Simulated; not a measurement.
# Pb8Ba4Mg8, r2SCAN: a self-consistent calculation at fixed positions

Program: an electronic-structure code (development build), plane waves with its own PAW datasets. The cell is a crystal's, with a point defect. It was generated, and needn't be a real material.

## Input

Lengths are in Å, energies in eV and positions fractional. Keys for the starting density, mixing and convergence are left out.

```yaml
crystal:
  lattice:
    - [10.129189, -0.047655, 0.015088]
    - [-0.023828, 5.081001, 0.026708]
    - [5.082866, 0.040859, 12.180472]
  atoms:
    - { symbol: Pb, position: [0.067574, 0.501332, 0.861361] }
    - { symbol: Pb, position: [0.559144, 0.485497, 0.871546] }
    - { symbol: Pb, position: [0.183132, 0.001788, 0.141509] }
    - { symbol: Pb, position: [0.682047, 0.00116, 0.126978] }
    - { symbol: Ba, position: [0.011388, 0.013032, 0.992121] }
    - { symbol: Mg, position: [0.499972, 0.99974, 0.995706] }
    - { symbol: Mg, position: [0.251599, 0.510876, 0.999621] }
    - { symbol: Mg, position: [0.744706, 0.497427, 0.008177] }
    - { symbol: Mg, position: [0.181223, 0.491534, 0.627291] }
    - { symbol: Mg, position: [0.680346, 0.481249, 0.632276] }
    - { symbol: Mg, position: [0.060542, 0.987749, 0.370852] }
    - { symbol: Mg, position: [0.572842, 0.007828, 0.361424] }
    - { symbol: Ba, position: [0.375235, 0.503095, 0.246397] }
    - { symbol: Mg, position: [0.876965, 0.516079, 0.253632] }
    - { symbol: Ba, position: [0.366746, 0.009137, 0.756429] }
    - { symbol: Ba, position: [0.868133, 0.012587, 0.743572] }
    - { symbol: Pb, position: [0.260705, 0.026935, 0.501769] }
    - { symbol: Pb, position: [0.749614, 0.003859, 0.505844] }
    - { symbol: Pb, position: [0.003344, 0.487852, 0.502451] }
    - { symbol: Pb, position: [0.501003, 0.495473, 0.501258] }
kpoints:
  mp_grid: { grid: [2, 4, 2], shift: [0.0, 0.5, 0.5] }
magnetization:
  spin_polarized: false
scf:
  occupations: { method: cold, width: 0.2165 }
  lower_state_search: "off"
hamiltonian:
  pseudopotentials: { kind: paw }
  xc: r2scan
basis:
  ecutwfc: 500
```

## Result

- Free energy: -134641.4626 eV per cell, -6732.0731 eV per atom (its zero depends on the PAW datasets)
- Energy extrapolated to zero smearing: -134641.4776 eV per cell
- Valence electrons: 232
- k-points at the start of the run: 8
- Spin: not polarised

Electrons near each atom are the smooth valence density's integral over a sphere (radii in Å: Pb 1.40, Ba 1.40, Mg 1.40). The spheres may overlap, only waves up to 11 Å⁻¹ are summed, and the values aren't ionic charges.

| Atom | Electrons |
|---|---|
| Pb 1 | 12.31 |
| Pb 2 | 12.20 |
| Pb 3 | 12.21 |
| Pb 4 | 12.22 |
| Ba 5 | 7.56 |
| Mg 6 | 8.82 |
| Mg 7 | 8.83 |
| Mg 8 | 8.83 |
| Mg 9 | 8.93 |
| Mg 10 | 8.90 |
| Mg 11 | 8.87 |
| Mg 12 | 8.84 |
| Ba 13 | 7.32 |
| Mg 14 | 8.50 |
| Ba 15 | 7.34 |
| Ba 16 | 7.33 |
| Pb 17 | 12.11 |
| Pb 18 | 12.09 |
| Pb 19 | 12.11 |
| Pb 20 | 12.09 |

Long-wave Fourier components of the smooth valence density, as its integral over the cell times exp(-iG·r), in electrons:

| h k l | d, Å | Re | Im |
|---|---|---|---|
| 0 0 1 | 12.172 | -5.72 | 0.34 |
| 1 0 1 | 9.362 | -1.66 | -0.93 |
| 1 0 0 | 9.342 | -1.46 | -0.45 |
| 1 0 2 | 6.343 | -2.77 | 0.08 |
| 1 0 -1 | 6.324 | -4.92 | 0.12 |
| 0 0 2 | 6.086 | 42.1 | -1.30 |
| 0 1 0 | 5.081 | -3.95 | -5.62 |
| 2 0 1 | 5.064 | 0.10 | -1.20 |
| 0 1 1 | 4.706 | 1.77 | -25.8 |
| 2 0 2 | 4.681 | -2.85 | 32.1 |
| 0 1 -1 | 4.671 | -5.33 | 32.1 |
| 2 0 0 | 4.671 | -1.89 | -30.7 |
| 1 -1 0 | 4.487 | -4.00 | -2.30 |
| 1 -1 1 | 4.474 | -6.60 | 0.23 |

This state isn't known to be the ground state.
